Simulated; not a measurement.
# Tl4V2O7, PBE: a self-consistent calculation at fixed positions

Program: an electronic-structure code (development build), plane waves with its own PAW datasets. The cell is disordered. It was generated, and needn't be a real material.

## Input

Lengths are in Å, energies in eV and positions fractional. Keys for the starting density, mixing and convergence are left out.

```yaml
crystal:
  lattice:
    - [5.622506, -0.892843, 0.783559]
    - [0.004574, 6.556771, -0.553946]
    - [-0.530189, 0.079902, 6.593255]
  atoms:
    - { symbol: Tl, position: [0.808882, 0.881683, 0.839704] }
    - { symbol: Tl, position: [0.319824, 0.900641, 0.030234] }
    - { symbol: Tl, position: [0.076283, 0.293977, 0.033311] }
    - { symbol: Tl, position: [0.498313, 0.123368, 0.548036] }
    - { symbol: V, position: [0.922068, 0.902524, 0.36818] }
    - { symbol: V, position: [0.334487, 0.587309, 0.376566] }
    - { symbol: O, position: [0.673476, 0.507461, 0.591056] }
    - { symbol: O, position: [0.993499, 0.545656, 0.70995] }
    - { symbol: O, position: [0.701462, 0.34504, 0.857373] }
    - { symbol: O, position: [0.192335, 0.825515, 0.664645] }
    - { symbol: O, position: [0.69057, 0.61466, 0.106679] }
    - { symbol: O, position: [0.445557, 0.529287, 0.836919] }
    - { symbol: O, position: [0.860235, 0.493302, 0.319824] }
kpoints:
  mp_grid: { grid: [3, 3, 3], shift: [0.5, 0.0, 0.5] }
magnetization:
  spin_polarized: false
scf:
  occupations: { method: fermi_dirac }
  lower_state_search: "off"
hamiltonian:
  pseudopotentials: { kind: paw }
  xc: pbe
basis:
  ecutwfc: 420
```

## Result

- Free energy: -55545.6673 eV per cell, -4272.7436 eV per atom (its zero depends on the PAW datasets)
- Energy extrapolated to zero smearing: -55545.3461 eV per cell
- Valence electrons: 120
- k-points at the start of the run: 14
- Spin: not polarised

Electrons near each atom are the smooth valence density's integral over a sphere (radii in Å: Tl 1.40, V 1.40, O 0.95). The spheres may overlap, only waves up to 11 Å⁻¹ are summed, and the values aren't ionic charges.

| Atom | Electrons |
|---|---|
| Tl 1 | 11.20 |
| Tl 2 | 11.20 |
| Tl 3 | 11.15 |
| Tl 4 | 11.15 |
| V 5 | 11.44 |
| V 6 | 11.35 |
| O 7 | 5.24 |
| O 8 | 5.23 |
| O 9 | 5.26 |
| O 10 | 5.39 |
| O 11 | 5.27 |
| O 12 | 5.25 |
| O 13 | 5.27 |

Long-wave Fourier components of the smooth valence density, as the integral over the cell of the density times exp(-iG·r), in electrons:

| h k l | d, Å | Re | Im |
|---|---|---|---|
| 0 0 1 | 6.591 | 0.62 | 5.80 |
| 0 1 0 | 6.476 | -5.50 | 14.9 |
| 1 0 0 | 5.662 | 1.87 | 3.77 |
| 0 1 -1 | 4.774 | -0.88 | -5.89 |
| 1 -1 0 | 4.653 | 1.88 | -6.74 |
| 0 1 1 | 4.479 | 4.55 | -2.14 |
| 1 0 1 | 4.392 | -0.76 | -7.70 |
| 1 0 -1 | 4.204 | 12.1 | 3.95 |
| 1 -1 1 | 3.958 | 12.6 | 5.00 |
| 1 1 0 | 3.956 | 6.26 | -0.83 |
| 1 -1 -1 | 3.662 | -4.23 | 15.6 |
| 1 1 -1 | 3.404 | -0.20 | -21.5 |
| 1 1 1 | 3.380 | -11.6 | -21.3 |
| 0 0 2 | 3.296 | 6.97 | 11.2 |

This state isn't known to be the ground state.
